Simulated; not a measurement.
# LaRh3, a composed functional: a self-consistent calculation at fixed positions

Program: an electronic-structure code (development build), plane waves with its own PAW datasets. The cell is a known structure type with other elements put in, then strained and with its atoms displaced. It was generated, and needn't be a real material.

## Input

Lengths are in Å, energies in eV and positions fractional. Keys for the starting density, mixing and convergence are left out.

```yaml
crystal:
  lattice:
    - [4.201233, -0.005003, -0.001637]
    - [-0.005003, 4.201683, -0.010001]
    - [-0.001637, -0.010001, 4.18145]
  atoms:
    - { symbol: La, position: [0.013646, 0.968953, 0.009799] }
    - { symbol: Rh, position: [0.962951, 0.507652, 0.528592] }
    - { symbol: Rh, position: [0.42558, 0.001044, 0.481982] }
    - { symbol: Rh, position: [0.496472, 0.519866, 0.02794] }
kpoints:
  mp_grid: { grid: [4, 4, 4], shift: [0.0, 0.5, 0.0] }
magnetization:
  spin_polarized: false
scf:
  occupations: { method: fermi_dirac }
  lower_state_search: "off"
hamiltonian:
  pseudopotentials: { kind: paw }
  xc: { exchange: rpw86, correlation: pbe }
basis:
  ecutwfc: 420
```

## Result

- Free energy: -25647.9616 eV per cell, -6411.9904 eV per atom (its zero depends on the PAW datasets)
- Energy extrapolated to zero smearing: -25647.8953 eV per cell
- Valence electrons: 62
- k-points at the start of the run: 32
- Spin: not polarised

Electrons near each atom are the smooth valence density's integral over a sphere (radii in Å: La 1.40, Rh 1.40). The spheres may overlap, only waves up to 11 Å⁻¹ are summed, and the values aren't ionic charges.

| Atom | Electrons |
|---|---|
| La 1 | 8.57 |
| Rh 2 | 16.18 |
| Rh 3 | 16.23 |
| Rh 4 | 16.19 |

Long-wave Fourier components of the smooth valence density, as its integral over the cell times exp(-iG·r), in electrons:

| h k l | d, Å | Re | Im |
|---|---|---|---|
| 0 1 0 | 4.202 | -6.94 | 3.47 |
| 1 0 0 | 4.201 | -5.88 | -3.79 |
| 0 0 1 | 4.181 | -6.86 | -1.84 |
| 1 -1 0 | 2.974 | -5.33 | -7.39 |
| 0 1 -1 | 2.971 | -6.79 | 3.16 |
| 1 1 0 | 2.967 | -5.43 | -7.36 |
| 1 0 -1 | 2.965 | -6.21 | -2.76 |
| 1 0 1 | 2.962 | -8.30 | 6.32 |
| 0 1 1 | 2.957 | -6.42 | 0.13 |
| 1 -1 1 | 2.427 | 26.9 | 4.60 |
| 1 1 -1 | 2.424 | 27.4 | 7.10 |
| 1 -1 -1 | 2.421 | 26.5 | 9.11 |
| 1 1 1 | 2.415 | 26.7 | 2.48 |
| 0 2 0 | 2.101 | 22.9 | -1.93 |

This state isn't known to be the ground state.
